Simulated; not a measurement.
# Sr, PBE0: a self-consistent calculation at fixed positions

Program: an electronic-structure code (development build), plane waves with its own PAW datasets. The cell is a known structure type with other elements put in, at an estimated volume. It was generated, and needn't be a real material.

## Input

Lengths are in Å, energies in eV and positions fractional. Keys for the starting density, mixing and convergence are left out.

```yaml
crystal:
  lattice:
    - [-2.263445, 2.263445, 2.263445]
    - [2.263445, -2.263445, 2.263445]
    - [2.263445, 2.263445, -2.263445]
  atoms:
    - { symbol: Sr, position: [0.0, 0.0, 0.0] }
kpoints:
  mp_grid: { grid: [3, 3, 3], shift: [0, 0, 0] }
magnetization:
  spin_polarized: false
scf:
  occupations: { method: gaussian, width: 0.1943 }
hamiltonian:
  pseudopotentials: { kind: paw }
  xc: pbe0
basis:
  ecutwfc: 420
```

## Result

The hybrid ran on the mesh above. Its free energy and density were then corrected to a 6×6×6 mesh, by adding the change that a PBE run showed between the two meshes.

- Free energy: -3546.3483 eV per cell, -3546.3483 eV per atom (its zero depends on the PAW datasets)
- Valence electrons: 10
- k-points at the start of the run: 4
- Spin: not polarised

Electrons near each atom are the smooth valence density's integral over a sphere (radii in Å: Sr 1.40). The spheres may overlap, only waves up to 11 Å⁻¹ are summed, and the values aren't ionic charges.

| Atom | Electrons |
|---|---|
| Sr 1 | 7.97 |

Long-wave Fourier components of the smooth valence density, as its integral over the cell times exp(-iG·r), in electrons:

| h k l | d, Å | Re | Im |
|---|---|---|---|
| 0 0 1 | 3.201 | 4.88 | 0.00 |
| 0 1 0 | 3.201 | 4.88 | 0.00 |
| 0 1 -1 | 3.201 | 4.88 | 0.00 |
| 1 0 0 | 3.201 | 4.88 | 0.00 |
| 1 0 -1 | 3.201 | 4.88 | 0.00 |
| 1 -1 0 | 3.201 | 4.88 | 0.00 |
| 1 1 -1 | 2.263 | 3.14 | 0.00 |
| 1 -1 1 | 2.263 | 3.14 | 0.00 |
| 1 -1 -1 | 2.263 | 3.14 | 0.00 |
| 0 1 1 | 1.848 | 1.90 | 0.00 |
| 0 1 -2 | 1.848 | 1.90 | 0.00 |
| 0 2 -1 | 1.848 | 1.90 | 0.00 |
| 1 0 1 | 1.848 | 1.90 | 0.00 |
| 1 0 -2 | 1.848 | 1.90 | 0.00 |

A later search on this cell and these settings reached a state 81 meV per atom lower, so the state above isn't the ground state.
